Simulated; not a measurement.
# Rb2NaCrTe6, PBE: a self-consistent calculation at fixed positions

Program: an electronic-structure code (development build), plane waves with its own PAW datasets. The cell is a known structure type with other elements put in, at an estimated volume. It was generated, and needn't be a real material.

## Input

Lengths are in Å, energies in eV and positions fractional. Keys for the starting density, mixing and convergence are left out.

```yaml
crystal:
  lattice:
    - [0.0, 5.102481, 5.102481]
    - [5.102481, 0.0, 5.102481]
    - [5.102481, 5.102481, 0.0]
  atoms:
    - { symbol: Rb, position: [0.25, 0.25, 0.25] }
    - { symbol: Rb, position: [0.75, 0.75, 0.75] }
    - { symbol: Na, position: [0.5, 0.5, 0.5] }
    - { symbol: Cr, position: [0.0, 0.0, 0.0] }
    - { symbol: Te, position: [0.77, 0.23, 0.23] }
    - { symbol: Te, position: [0.23, 0.77, 0.23] }
    - { symbol: Te, position: [0.23, 0.77, 0.77] }
    - { symbol: Te, position: [0.77, 0.23, 0.77] }
    - { symbol: Te, position: [0.23, 0.23, 0.77] }
    - { symbol: Te, position: [0.77, 0.77, 0.23] }
kpoints:
  mp_grid: { grid: [3, 3, 3], shift: [0.0, 0.0, 0.0] }
magnetization:
  spin_polarized: false
scf:
  occupations: { method: fermi_dirac }
  lower_state_search: "off"
hamiltonian:
  pseudopotentials: { kind: paw }
  xc: pbe
basis:
  ecutwfc: 420
```

## Result

- Free energy: -53277.1978 eV per cell, -5327.7198 eV per atom (its zero depends on the PAW datasets)
- Energy extrapolated to zero smearing: -53276.9895 eV per cell
- Valence electrons: 137
- k-points at the start of the run: 4
- Spin: not polarised

Electrons near each atom are the smooth valence density's integral over a sphere (radii in Å: Rb 1.40, Na 1.40, Cr 1.40, Te 1.40). The spheres may overlap, only waves up to 11 Å⁻¹ are summed, and the values aren't ionic charges.

| Atom | Electrons |
|---|---|
| Rb 1 | 7.50 |
| Rb 2 | 7.50 |
| Na 3 | 8.66 |
| Cr 4 | 14.77 |
| Te 5 | 14.23 |
| Te 6 | 14.23 |
| Te 7 | 14.23 |
| Te 8 | 14.23 |
| Te 9 | 14.23 |
| Te 10 | 14.23 |

Long-wave Fourier components of the smooth valence density, as its integral over the cell times exp(-iG·r), in electrons:

| h k l | d, Å | Re | Im |
|---|---|---|---|
| 0 0 1 | 5.892 | 14.6 | 0.00 |
| 0 1 0 | 5.892 | 14.6 | 0.00 |
| 1 0 0 | 5.892 | 14.6 | 0.00 |
| 1 1 1 | 5.892 | 14.6 | 0.00 |
| 0 1 1 | 5.103 | 33.5 | 0.00 |
| 1 0 1 | 5.103 | 33.5 | 0.00 |
| 1 1 0 | 5.103 | 33.5 | 0.00 |
| 0 1 -1 | 3.608 | 7.48 | 0.00 |
| 1 0 -1 | 3.608 | 7.48 | 0.00 |
| 1 1 2 | 3.608 | 7.48 | 0.00 |
| 1 2 1 | 3.608 | 7.48 | 0.00 |
| 1 -1 0 | 3.608 | 7.48 | 0.00 |
| 2 1 1 | 3.608 | 7.48 | 0.00 |
| 0 1 2 | 3.077 | 0.80 | 0.00 |

This state isn't known to be the ground state.
